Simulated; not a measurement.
# Tb6In2N2, r2SCAN: a self-consistent calculation at fixed positions

Program: an electronic-structure code (development build), plane waves with its own PAW datasets. The cell is strained, with displaced atoms. It was generated, and needn't be a real material.

## Input

Lengths are in Å, energies in eV and positions fractional. Keys for the starting density, mixing and convergence are left out.

```yaml
crystal:
  lattice:
    - [4.894129, -0.038205, -4.79557]
    - [0.016234, 4.919708, 0.054439]
    - [4.856046, 0.070673, 4.757487]
  atoms:
    - { symbol: Tb, position: [0.250671, 0.49807, 0.246868] }
    - { symbol: Tb, position: [0.752165, 0.511418, 0.753637] }
    - { symbol: Tb, position: [0.245346, 0.493897, 0.746121] }
    - { symbol: Tb, position: [0.747237, 0.499742, 0.250382] }
    - { symbol: Tb, position: [0.001875, 0.001277, 0.505581] }
    - { symbol: Tb, position: [0.505633, 0.995783, 0.003344] }
    - { symbol: In, position: [0.99565, 0.997714, 0.997615] }
    - { symbol: In, position: [0.498661, 0.008598, 0.49939] }
    - { symbol: "N", position: [0.000533, 0.498057, 0.499229] }
    - { symbol: "N", position: [0.492389, 0.502772, 0.997404] }
kpoints:
  mp_grid: { grid: [3, 4, 3], shift: [0.0, 0.5, 0.0] }
magnetization:
  spin_polarized: false
scf:
  occupations: { method: fermi_dirac }
  lower_state_search: standard
hamiltonian:
  pseudopotentials: { kind: paw }
  xc: r2scan
basis:
  ecutwfc: 500
```

## Result

- Free energy: -71712.0575 eV per cell, -7171.2057 eV per atom (its zero depends on the PAW datasets)
- Energy extrapolated to zero smearing: -71711.7127 eV per cell
- Valence electrons: 150
- k-points at the start of the run: 18
- Spin: not polarised

Electrons near each atom are the smooth valence density's integral over a sphere (radii in Å: Tb 1.40, In 1.40, N 1.02). The spheres may overlap, only waves up to 11 Å⁻¹ are summed, and the values aren't ionic charges.

| Atom | Electrons |
|---|---|
| Tb 1 | 16.88 |
| Tb 2 | 16.88 |
| Tb 3 | 16.86 |
| Tb 4 | 16.84 |
| Tb 5 | 16.84 |
| Tb 6 | 16.84 |
| In 7 | 11.58 |
| In 8 | 11.57 |
| N 9 | 4.89 |
| N 10 | 4.89 |

Long-wave Fourier components of the smooth valence density, as its integral over the cell times exp(-iG·r), in electrons:

| h k l | d, Å | Re | Im |
|---|---|---|---|
| 1 0 0 | 6.850 | 0.37 | 0.38 |
| 0 0 1 | 6.796 | 0.27 | 0.42 |
| 0 1 0 | 4.919 | -18.4 | 0.19 |
| 1 0 1 | 4.875 | -18.4 | 3.23 |
| 1 0 -1 | 4.776 | -18.3 | -0.66 |
| 0 1 1 | 4.024 | -0.86 | 1.59 |
| 1 -1 0 | 4.017 | 1.43 | 0.71 |
| 1 1 0 | 3.974 | -1.98 | 0.78 |
| 0 1 -1 | 3.946 | 0.45 | 0.98 |
| 1 1 1 | 3.474 | -0.67 | -0.97 |
| 1 -1 -1 | 3.466 | -0.62 | -0.04 |
| 1 -1 1 | 3.451 | -0.65 | 2.75 |
| 2 0 0 | 3.425 | -0.74 | -0.96 |
| 0 0 2 | 3.398 | -0.74 | -1.41 |

This state isn't known to be the ground state.
